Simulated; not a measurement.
# CsTa3O10Ca2, r2SCAN: a self-consistent calculation at fixed positions

Program: an electronic-structure code (development build), plane waves with its own PAW datasets. The cell matches entry 1522043 of the Crystallography Open Database, at 1.000 times its volume per atom.

## Input

Lengths are in Å, energies in eV and positions fractional. Keys for the starting density, mixing and convergence are left out.

```yaml
crystal:
  lattice:
    - [3.8659, 0.0, 0.0]
    - [0.0, 3.8659, 0.0]
    - [0.0, 0.0, 15.2538]
  atoms:
    - { symbol: Cs, position: [0.5, 0.5, 0.5] }
    - { symbol: Ta, position: [0.0, 0.0, 0.0] }
    - { symbol: Ta, position: [0.0, 0.0, 0.2788] }
    - { symbol: Ta, position: [0.0, 0.0, 0.7212] }
    - { symbol: O, position: [0.0, 0.5, 0.255] }
    - { symbol: O, position: [0.5, 0.0, 0.255] }
    - { symbol: O, position: [0.0, 0.5, 0.745] }
    - { symbol: O, position: [0.5, 0.0, 0.745] }
    - { symbol: O, position: [0.0, 0.0, 0.125] }
    - { symbol: O, position: [0.0, 0.0, 0.875] }
    - { symbol: O, position: [0.0, 0.0, 0.391] }
    - { symbol: O, position: [0.0, 0.0, 0.609] }
    - { symbol: Ca, position: [0.5, 0.5, 0.146] }
    - { symbol: Ca, position: [0.5, 0.5, 0.854] }
    - { symbol: O, position: [0.0, 0.5, 0.0] }
    - { symbol: O, position: [0.5, 0.0, 0.0] }
kpoints:
  mp_grid: { grid: [5, 5, 2], shift: [0.0, 0.0, 0.0] }
magnetization:
  spin_polarized: false
scf:
  occupations: { method: fermi_dirac }
  lower_state_search: "off"
hamiltonian:
  pseudopotentials: { kind: paw }
  xc: r2scan
total_charge: 2
basis:
  ecutwfc: 500
```

## Result

- Free energy: -44886.2941 eV per cell, -2805.3934 eV per atom (its zero depends on the PAW datasets)
- Energy extrapolated to zero smearing: -44886.1332 eV per cell
- Valence electrons: 126
- k-points at the start of the run: 12
- Spin: not polarised

Electrons near each atom are the smooth valence density's integral over a sphere (radii in Å: Cs 1.40, Ta 1.40, O 0.95, Ca 1.40). The spheres may overlap, only waves up to 11 Å⁻¹ are summed, and the values aren't ionic charges.

| Atom | Electrons |
|---|---|
| Cs 1 | 6.63 |
| Ta 2 | 12.36 |
| Ta 3 | 12.34 |
| Ta 4 | 12.34 |
| O 5 | 5.79 |
| O 6 | 5.79 |
| O 7 | 5.79 |
| O 8 | 5.79 |
| O 9 | 5.72 |
| O 10 | 5.72 |
| O 11 | 5.74 |
| O 12 | 5.74 |
| Ca 13 | 8.30 |
| Ca 14 | 8.30 |
| O 15 | 5.83 |
| O 16 | 5.83 |

Long-wave Fourier components of the smooth valence density, as its integral over the cell times exp(-iG·r), in electrons:

| h k l | d, Å | Re | Im |
|---|---|---|---|
| 0 0 1 | 15.254 | 21.5 | 0.00 |
| 0 0 2 | 7.627 | -16.2 | 0.00 |
| 0 0 3 | 5.085 | 9.87 | 0.00 |
| 0 1 0 | 3.866 | 26.9 | 0.00 |
| 1 0 0 | 3.866 | 26.9 | 0.00 |
| 0 0 4 | 3.813 | 23.9 | 0.00 |
| 0 1 1 | 3.747 | 0.81 | 0.00 |
| 0 1 -1 | 3.747 | 0.81 | 0.00 |
| 1 0 1 | 3.747 | 0.81 | 0.00 |
| 1 0 -1 | 3.747 | 0.81 | 0.00 |
| 0 1 2 | 3.448 | -5.04 | 0.00 |
| 0 1 -2 | 3.448 | -5.04 | 0.00 |
| 1 0 2 | 3.448 | -5.04 | 0.00 |
| 1 0 -2 | 3.448 | -5.04 | 0.00 |

This state isn't known to be the ground state.
